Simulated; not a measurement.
# Rb2KF6V, a composed functional: a self-consistent calculation at fixed positions

Program: an electronic-structure code (development build), plane waves with its own PAW datasets. The cell is strained, with displaced atoms. It was generated, and needn't be a real material.

## Input

Lengths are in Å, energies in eV and positions fractional. Keys for the starting density, mixing and convergence are left out.

```yaml
crystal:
  lattice:
    - [0.088802, 4.320042, 4.586847]
    - [4.533862, 0.172123, 4.503526]
    - [4.566748, 4.269607, 0.139237]
  atoms:
    - { symbol: Rb, position: [0.243366, 0.267186, 0.252267] }
    - { symbol: Rb, position: [0.749854, 0.77214, 0.709121] }
    - { symbol: K, position: [0.5218, 0.498511, 0.47166] }
    - { symbol: F, position: [0.802254, 0.27793, 0.179245] }
    - { symbol: F, position: [0.241736, 0.757979, 0.18751] }
    - { symbol: F, position: [0.226283, 0.724109, 0.823631] }
    - { symbol: F, position: [0.76591, 0.218562, 0.823348] }
    - { symbol: F, position: [0.240458, 0.26348, 0.783989] }
    - { symbol: F, position: [0.762178, 0.83334, 0.224846] }
    - { symbol: V, position: [0.986713, 0.014287, 0.008101] }
kpoints:
  mp_grid: { grid: [4, 4, 4], shift: [0.5, 0.5, 0.5] }
magnetization:
  spin_polarized: false
scf:
  occupations: { method: fermi_dirac }
  lower_state_search: "off"
hamiltonian:
  pseudopotentials: { kind: paw }
  xc: { exchange: r2scan, correlation: pbe }
basis:
  ecutwfc: 500
```

## Result

- Free energy: -15884.7598 eV per cell, -1588.4760 eV per atom (its zero depends on the PAW datasets)
- Energy extrapolated to zero smearing: -15884.6532 eV per cell
- Valence electrons: 82
- k-points at the start of the run: 32
- Spin: not polarised

Electrons near each atom are the smooth valence density's integral over a sphere (radii in Å: Rb 1.40, K 1.40, F 0.96, V 1.40). The spheres may overlap, only waves up to 11 Å⁻¹ are summed, and the values aren't ionic charges.

| Atom | Electrons |
|---|---|
| Rb 1 | 7.47 |
| Rb 2 | 7.47 |
| K 3 | 7.99 |
| F 4 | 6.77 |
| F 5 | 6.80 |
| F 6 | 6.74 |
| F 7 | 6.84 |
| F 8 | 6.74 |
| F 9 | 6.81 |
| V 10 | 13.45 |

Long-wave Fourier components of the smooth valence density, as its integral over the cell times exp(-iG·r), in electrons:

| h k l | d, Å | Re | Im |
|---|---|---|---|
| 1 1 1 | 5.226 | 11.6 | -1.44 |
| 1 0 0 | 5.088 | 8.83 | 1.36 |
| 0 0 1 | 5.007 | 15.5 | -2.22 |
| 0 1 0 | 4.952 | 5.75 | -1.74 |
| 0 1 1 | 4.504 | 16.5 | -3.67 |
| 1 1 0 | 4.471 | 17.4 | 3.63 |
| 1 0 1 | 4.204 | 18.9 | -2.12 |
| 1 2 1 | 3.191 | 13.7 | 6.96 |
| 1 0 -1 | 3.155 | 12.9 | -0.80 |
| 2 1 1 | 3.144 | 12.9 | 1.88 |
| 1 1 2 | 3.116 | 14.7 | -1.34 |
| 1 -1 0 | 3.032 | 10.3 | 7.13 |
| 0 1 -1 | 2.987 | 11.0 | -1.36 |
| 1 2 2 | 2.740 | 5.68 | -2.76 |

This state isn't known to be the ground state.
